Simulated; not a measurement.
# Ho2Ga6, a composed functional: a self-consistent calculation at fixed positions

Program: an electronic-structure code (development build), plane waves with its own PAW datasets. The cell is strained, with displaced atoms. It was generated, and needn't be a real material.

## Input

Lengths are in Å, energies in eV and positions fractional. Keys for the starting density, mixing and convergence are left out.

```yaml
crystal:
  lattice:
    - [4.451019, 0.090142, -4.289728]
    - [0.013272, 4.303278, -0.07687]
    - [4.304219, -0.063597, 4.142927]
  atoms:
    - { symbol: Ho, position: [0.988514, 0.988374, 0.996196] }
    - { symbol: Ho, position: [0.490542, 0.993664, 0.504975] }
    - { symbol: Ga, position: [0.266779, 0.542149, 0.738055] }
    - { symbol: Ga, position: [0.769294, 0.451279, 0.205479] }
    - { symbol: Ga, position: [0.998379, 0.963321, 0.522298] }
    - { symbol: Ga, position: [0.499082, 0.008294, 0.052164] }
    - { symbol: Ga, position: [0.286145, 0.495732, 0.233252] }
    - { symbol: Ga, position: [0.697312, 0.488777, 0.759485] }
kpoints:
  mp_grid: { grid: [3, 4, 3], shift: [0.5, 0.5, 0.5] }
magnetization:
  spin_polarized: false
scf:
  occupations: { method: gaussian, width: 0.2028 }
  lower_state_search: "off"
hamiltonian:
  pseudopotentials: { kind: paw }
  xc: { exchange: { slater: 0.75, rpw86: 0.25 }, correlation: lyp }
basis:
  ecutwfc: 420
```

## Result

- Free energy: -44453.2984 eV per cell, -5556.6623 eV per atom (its zero depends on the PAW datasets)
- Energy extrapolated to zero smearing: -44452.8054 eV per cell
- Valence electrons: 120
- k-points at the start of the run: 18
- Spin: not polarised

Electrons near each atom are the smooth valence density's integral over a sphere (radii in Å: Ho 1.40, Ga 1.40). The spheres may overlap, only waves up to 11 Å⁻¹ are summed, and the values aren't ionic charges.

| Atom | Electrons |
|---|---|
| Ho 1 | 19.09 |
| Ho 2 | 19.12 |
| Ga 3 | 12.04 |
| Ga 4 | 12.06 |
| Ga 5 | 11.92 |
| Ga 6 | 12.11 |
| Ga 7 | 11.99 |
| Ga 8 | 11.99 |

Long-wave Fourier components of the smooth valence density, as its integral over the cell times exp(-iG·r), in electrons:

| h k l | d, Å | Re | Im |
|---|---|---|---|
| 1 0 0 | 6.175 | -6.28 | -0.06 |
| 0 0 1 | 5.969 | 3.74 | -0.64 |
| 1 0 1 | 4.376 | 12.8 | 6.67 |
| 0 1 0 | 4.301 | 12.3 | 2.28 |
| 1 0 -1 | 4.213 | 11.9 | 3.85 |
| 1 1 0 | 3.580 | 10.9 | 3.60 |
| 0 1 -1 | 3.526 | 1.86 | -1.82 |
| 1 -1 0 | 3.481 | -0.93 | -2.22 |
| 0 1 1 | 3.454 | -9.15 | -4.76 |
| 2 0 0 | 3.088 | 12.3 | 6.51 |
| 1 1 1 | 3.075 | 10.3 | 6.52 |
| 1 1 -1 | 3.065 | 10.3 | -8.70 |
| 1 -1 1 | 3.059 | 10.0 | 5.58 |
| 0 0 2 | 2.984 | 8.24 | -15.2 |

This state isn't known to be the ground state.
